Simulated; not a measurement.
# Ge4C4Zr, r2SCAN: a self-consistent calculation at fixed positions

Program: an electronic-structure code (development build), plane waves with its own PAW datasets. The system is an isolated atom, molecule or cluster in a periodic box.

## Input

Lengths are in Å, energies in eV and positions fractional. Keys for the starting density, mixing and convergence are left out.

```yaml
crystal:
  lattice:
    - [14.556183, 0.0, 0.0]
    - [0.0, 14.15252, 0.0]
    - [0.0, 0.0, 12.715792]
  atoms:
    - { symbol: Ge, position: [0.635824913, 0.394747052, 0.618435441], spin: 0.2222 }
    - { symbol: C, position: [0.680753956, 0.418228893, 0.458581698], spin: 0.2222 }
    - { symbol: Zr, position: [0.501256768, 0.498977151, 0.505758136], spin: 0.2222 }
    - { symbol: Ge, position: [0.396282703, 0.324198537, 0.517124355], spin: 0.2222 }
    - { symbol: C, position: [0.44157245, 0.352438013, 0.357055829], spin: 0.2222 }
    - { symbol: Ge, position: [0.558405149, 0.646985301, 0.642944171], spin: 0.2222 }
    - { symbol: C, position: [0.602360179, 0.675801463, 0.482714942], spin: 0.2222 }
    - { symbol: Ge, position: [0.319246044, 0.581733133, 0.545074902], spin: 0.2222 }
    - { symbol: C, position: [0.366040356, 0.607106611, 0.385823949], spin: 0.2222 }
kpoints:
  mp_grid: { grid: [1, 1, 1], shift: [0.0, 0.0, 0.0] }
magnetization:
  spin_polarized: true
scf:
  occupations: { method: fermi_dirac, width: 0.0451 }
hamiltonian:
  pseudopotentials: { kind: paw }
  xc: r2scan
basis:
  ecutwfc: 500
```

## Result

- Free energy: -22384.6567 eV per cell, -2487.1841 eV per atom (its zero depends on the PAW datasets)
- Energy extrapolated to zero smearing: -22384.6557 eV per cell
- Valence electrons: 84
- k-points at the start of the run: 1
- Spin: collinear
- Total spin moment of the cell: about 8.0 μB

Electrons near each atom are the smooth valence density's integral over a sphere (radii in Å: Ge 1.40, C 1.06, Zr 1.40). The spheres may overlap, only waves up to 11 Å⁻¹ are summed, and the values aren't ionic charges. The spin moments are the program's own, from other spheres that don't overlap.

| Atom | Electrons | Spin moment, μB |
|---|---|---|
| Ge 1 | 12.59 | 0.02 |
| C 2 | 3.11 | 1.18 |
| Zr 3 | 9.76 | 0.22 |
| Ge 4 | 12.55 | 0.04 |
| C 5 | 3.11 | 1.24 |
| Ge 6 | 12.58 | 0.03 |
| C 7 | 3.11 | 1.23 |
| Ge 8 | 12.55 | 0.05 |
| C 9 | 3.11 | 1.24 |

Long-wave Fourier components of the smooth valence density, as its integral over the cell times exp(-iG·r), in electrons:

| h k l | d, Å | Re | Im |
|---|---|---|---|
| 1 0 0 | 14.556 | -61.0 | -3.75 |
| 0 1 0 | 14.152 | -59.1 | -2.15 |
| 0 0 1 | 12.716 | -69.4 | 18.2 |
| 1 1 0 | 10.147 | 43.5 | 3.82 |
| 1 -1 0 | 10.147 | 40.7 | 0.70 |
| 1 0 1 | 9.576 | 41.6 | -6.99 |
| 1 0 -1 | 9.576 | 57.8 | 19.9 |
| 0 1 1 | 9.459 | 45.0 | -9.30 |
| 0 1 -1 | 9.459 | 53.5 | 16.3 |
| 1 1 1 | 7.931 | -25.3 | 3.38 |
| 1 1 -1 | 7.931 | -45.9 | -17.9 |
| 1 -1 1 | 7.931 | -33.2 | 6.68 |
| 1 -1 -1 | 7.931 | -34.3 | -8.65 |
| 2 0 0 | 7.278 | 14.1 | 0.55 |

This state isn't known to be the ground state.
